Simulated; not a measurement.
# O4Ta4N4, a composed functional: a self-consistent calculation at fixed positions

Program: an electronic-structure code (development build), plane waves with its own PAW datasets. The cell matches entry 1534084 of the Crystallography Open Database, at 1.048 times its volume per atom.

## Input

Lengths are in Å, energies in eV and positions fractional. Keys for the starting density, mixing and convergence are left out.

```yaml
crystal:
  lattice:
    - [5.068871, 0.0, 0.0]
    - [0.0, 5.129819, 0.0]
    - [-0.89908, 0.0, 5.205111]
  atoms:
    - { symbol: O, position: [0.063, 0.328, 0.346] }
    - { symbol: O, position: [0.937, 0.828, 0.154] }
    - { symbol: O, position: [0.937, 0.672, 0.654] }
    - { symbol: O, position: [0.063, 0.172, 0.846] }
    - { symbol: Ta, position: [0.294, 0.046, 0.215] }
    - { symbol: Ta, position: [0.706, 0.546, 0.285] }
    - { symbol: Ta, position: [0.706, 0.954, 0.785] }
    - { symbol: Ta, position: [0.294, 0.454, 0.715] }
    - { symbol: "N", position: [0.442, 0.744, 0.481] }
    - { symbol: "N", position: [0.558, 0.244, 0.019] }
    - { symbol: "N", position: [0.558, 0.256, 0.519] }
    - { symbol: "N", position: [0.442, 0.756, 0.981] }
kpoints:
  mp_grid: { grid: [4, 4, 4], shift: [0.0, 0.5, 0.0] }
magnetization:
  spin_polarized: false
scf:
  occupations: { method: fermi_dirac }
  lower_state_search: "off"
hamiltonian:
  pseudopotentials: { kind: paw }
  xc:
    exchange: { pbe: { weight: 1.0, kappa: 0.576, mu: 0.1241 } }
    correlation: pbe
basis:
  ecutwfc: 420
```

## Result

- Free energy: -42917.4118 eV per cell, -3576.4510 eV per atom (its zero depends on the PAW datasets)
- Energy extrapolated to zero smearing: -42917.4118 eV per cell
- Valence electrons: 96
- k-points at the start of the run: 20
- Spin: not polarised

Electrons near each atom are the smooth valence density's integral over a sphere (radii in Å: O 0.95, Ta 1.40, N 1.02). The spheres may overlap, only waves up to 11 Å⁻¹ are summed, and the values aren't ionic charges.

| Atom | Electrons |
|---|---|
| O 1 | 5.72 |
| O 2 | 5.72 |
| O 3 | 5.72 |
| O 4 | 5.72 |
| Ta 5 | 11.47 |
| Ta 6 | 11.47 |
| Ta 7 | 11.47 |
| Ta 8 | 11.47 |
| N 9 | 5.03 |
| N 10 | 5.03 |
| N 11 | 5.03 |
| N 12 | 5.03 |

Long-wave Fourier components of the smooth valence density, as its integral over the cell times exp(-iG·r), in electrons:

| h k l | d, Å | Re | Im |
|---|---|---|---|
| 1 0 0 | 4.995 | -7.05 | 0.00 |
| 0 1 1 | 3.654 | 12.4 | 0.00 |
| 0 1 -1 | 3.654 | 12.4 | 0.00 |
| 1 1 0 | 3.579 | -9.43 | 0.00 |
| 1 -1 0 | 3.579 | 9.43 | 0.00 |
| 1 1 -1 | 3.133 | 23.9 | 0.00 |
| 1 -1 -1 | 3.133 | 23.9 | 0.00 |
| 1 1 1 | 2.794 | -16.3 | 0.00 |
| 1 -1 1 | 2.794 | -16.3 | 0.00 |
| 0 0 2 | 2.603 | -13.4 | 0.00 |
| 0 2 0 | 2.565 | -3.28 | 0.00 |
| 2 0 0 | 2.498 | 2.33 | 0.00 |
| 1 0 -2 | 2.488 | -8.93 | 0.00 |
| 0 1 2 | 2.321 | 7.21 | 0.00 |

This state isn't known to be the ground state.
